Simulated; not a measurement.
# AuCo3B2, PBE: a self-consistent calculation at fixed positions

Program: an electronic-structure code (development build), plane waves with its own PAW datasets. The cell is a known structure type with other elements put in, then strained and with its atoms displaced. It was generated, and needn't be a real material.

## Input

Lengths are in Å, energies in eV and positions fractional. Keys for the starting density, mixing and convergence are left out.

```yaml
crystal:
  lattice:
    - [4.865306, -0.002691, 0.001334]
    - [-2.434984, 4.215302, 0.000543]
    - [0.000804, 0.000842, 2.932539]
  atoms:
    - { symbol: Au, position: [0.029441, 0.040487, 0.957694] }
    - { symbol: Co, position: [0.499383, 0.976628, 0.481733] }
    - { symbol: Co, position: [0.523235, 0.546984, 0.547525] }
    - { symbol: Co, position: [0.002263, 0.515874, 0.47113] }
    - { symbol: B, position: [0.313661, 0.60096, 0.992194] }
    - { symbol: B, position: [0.628134, 0.27433, 0.019915] }
kpoints:
  mp_grid: { grid: [4, 4, 6], shift: [0.0, 0.0, 0.0] }
magnetization:
  spin_polarized: false
scf:
  occupations: { method: methfessel_paxton, width: 0.1989 }
  lower_state_search: "off"
hamiltonian:
  pseudopotentials: { kind: paw }
  xc: pbe
basis:
  ecutwfc: 420
```

## Result

- Free energy: -28838.3032 eV per cell, -4806.3839 eV per atom (its zero depends on the PAW datasets)
- Energy extrapolated to zero smearing: -28838.3032 eV per cell
- Valence electrons: 76
- k-points at the start of the run: 52
- Spin: not polarised

Electrons near each atom are the smooth valence density's integral over a sphere (radii in Å: Au 1.40, Co 1.39, B 1.15). The spheres may overlap, only waves up to 11 Å⁻¹ are summed, and the values aren't ionic charges.

| Atom | Electrons |
|---|---|
| Au 1 | 17.87 |
| Co 2 | 17.62 |
| Co 3 | 17.73 |
| Co 4 | 17.41 |
| B 5 | 3.53 |
| B 6 | 3.13 |

Long-wave Fourier components of the smooth valence density, as its integral over the cell times exp(-iG·r), in electrons:

| h k l | d, Å | Re | Im |
|---|---|---|---|
| 1 -1 0 | 4.216 | -1.47 | 4.39 |
| 0 1 0 | 4.214 | -1.64 | 3.29 |
| 1 0 0 | 4.212 | -2.05 | -1.29 |
| 0 0 1 | 2.933 | -22.9 | 2.90 |
| 1 -2 0 | 2.434 | 0.60 | 2.28 |
| 2 -1 0 | 2.433 | -0.08 | -3.56 |
| 1 1 0 | 2.432 | -1.95 | -8.10 |
| 0 1 1 | 2.408 | 17.7 | -8.38 |
| 1 -1 1 | 2.408 | 18.6 | 7.59 |
| 1 0 1 | 2.408 | 18.5 | -4.68 |
| 1 -1 -1 | 2.407 | 20.2 | -10.4 |
| 0 1 -1 | 2.406 | 17.9 | -8.22 |
| 1 0 -1 | 2.406 | 18.3 | -1.63 |
| 2 -2 0 | 2.108 | 35.9 | 3.27 |

This state isn't known to be the ground state.
